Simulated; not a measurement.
# MnFe2Se2O6, PBE +U: a self-consistent calculation at fixed positions

Program: an electronic-structure code (development build), plane waves with its own PAW datasets. The cell is a known structure type with other elements put in, at an estimated volume. It was generated, and needn't be a real material.

## Input

Lengths are in Å, energies in eV and positions fractional. Keys for the starting density, mixing and convergence are left out.

```yaml
crystal:
  lattice:
    - [4.975843, 0.0, 0.0]
    - [-2.487921, 1.436403, 5.673177]
    - [2.487921, -4.30921, 0.0]
  atoms:
    - { symbol: Mn, position: [0.0, 0.0, 0.0], spin: 4.5 }
    - { symbol: Fe, position: [0.8038, 0.4113, 0.8038], spin: 4.0 }
    - { symbol: Fe, position: [0.1962, 0.5887, 0.1962], spin: -4.0 }
    - { symbol: Se, position: [0.62695, 0.88075, 0.62695] }
    - { symbol: Se, position: [0.37305, 0.11925, 0.37305] }
    - { symbol: O, position: [0.74441, 0.77203, 0.74441] }
    - { symbol: O, position: [0.74441, 0.77203, 0.28321] }
    - { symbol: O, position: [0.28321, 0.77203, 0.74441] }
    - { symbol: O, position: [0.25559, 0.22797, 0.25559] }
    - { symbol: O, position: [0.71679, 0.22797, 0.25559] }
    - { symbol: O, position: [0.25559, 0.22797, 0.71679] }
kpoints:
  mp_grid: { grid: [4, 3, 4], shift: [0.0, 0.5, 0.0] }
magnetization:
  spin_polarized: true
scf:
  occupations: { method: fermi_dirac, width: 0.1266 }
hamiltonian:
  pseudopotentials: { kind: paw }
  xc: pbe
  hubbard:
    sites:
      - { species: Fe, l: d, u_eff: 4.93 }
      - { species: Mn, l: d, u_eff: 1.9 }
    projectors: all-electron-ortho-atomic
basis:
  ecutwfc: 420
```

## Result

- Free energy: -27177.8188 eV per cell, -2470.7108 eV per atom (its zero depends on the PAW datasets)
- Energy extrapolated to zero smearing: -27177.8142 eV per cell
- Valence electrons: 115
- k-points at the start of the run: 17
- Spin: collinear
- Total spin moment of the cell: about 5.0 μB

Electrons near each atom are the smooth valence density's integral over a sphere (radii in Å: Mn 1.40, Fe 1.40, Se 1.40, O 0.95). The spheres may overlap, only waves up to 11 Å⁻¹ are summed, and the values aren't ionic charges. The spin moments are the program's own, from other spheres that don't overlap.

| Atom | Electrons | Spin moment, μB |
|---|---|---|
| Mn 1 | 15.00 | 4.00 |
| Fe 2 | 14.94 | 2.83 |
| Fe 3 | 14.94 | -2.82 |
| Se 4 | 20.43 | 0.01 |
| Se 5 | 20.43 | 0.00 |
| O 6 | 6.22 | 0.03 |
| O 7 | 6.22 | 0.03 |
| O 8 | 6.22 | 0.03 |
| O 9 | 6.22 | 0.04 |
| O 10 | 6.22 | 0.04 |
| O 11 | 6.22 | 0.04 |

Long-wave Fourier components of the smooth valence density, as its integral over the cell times exp(-iG·r), in electrons:

| h k l | d, Å | Re | Im |
|---|---|---|---|
| 0 1 0 | 5.673 | 13.9 | 0.00 |
| 0 0 1 | 4.177 | 0.42 | 0.00 |
| 1 0 0 | 4.177 | 0.42 | 0.00 |
| 1 -1 1 | 4.177 | 0.39 | 0.00 |
| 0 1 -1 | 3.844 | 0.77 | 0.00 |
| 1 -1 0 | 3.844 | 0.77 | 0.00 |
| 1 0 1 | 3.844 | 0.77 | 0.00 |
| 0 1 1 | 3.028 | -15.3 | 0.00 |
| 1 1 0 | 3.028 | -15.3 | 0.00 |
| 1 -2 1 | 3.028 | -15.3 | 0.00 |
| 0 2 0 | 2.837 | -3.43 | 0.00 |
| 0 2 -1 | 2.671 | 48.4 | 0.00 |
| 1 -2 0 | 2.671 | 48.4 | 0.00 |
| 1 1 1 | 2.671 | 48.4 | 0.00 |

This state isn't known to be the ground state.
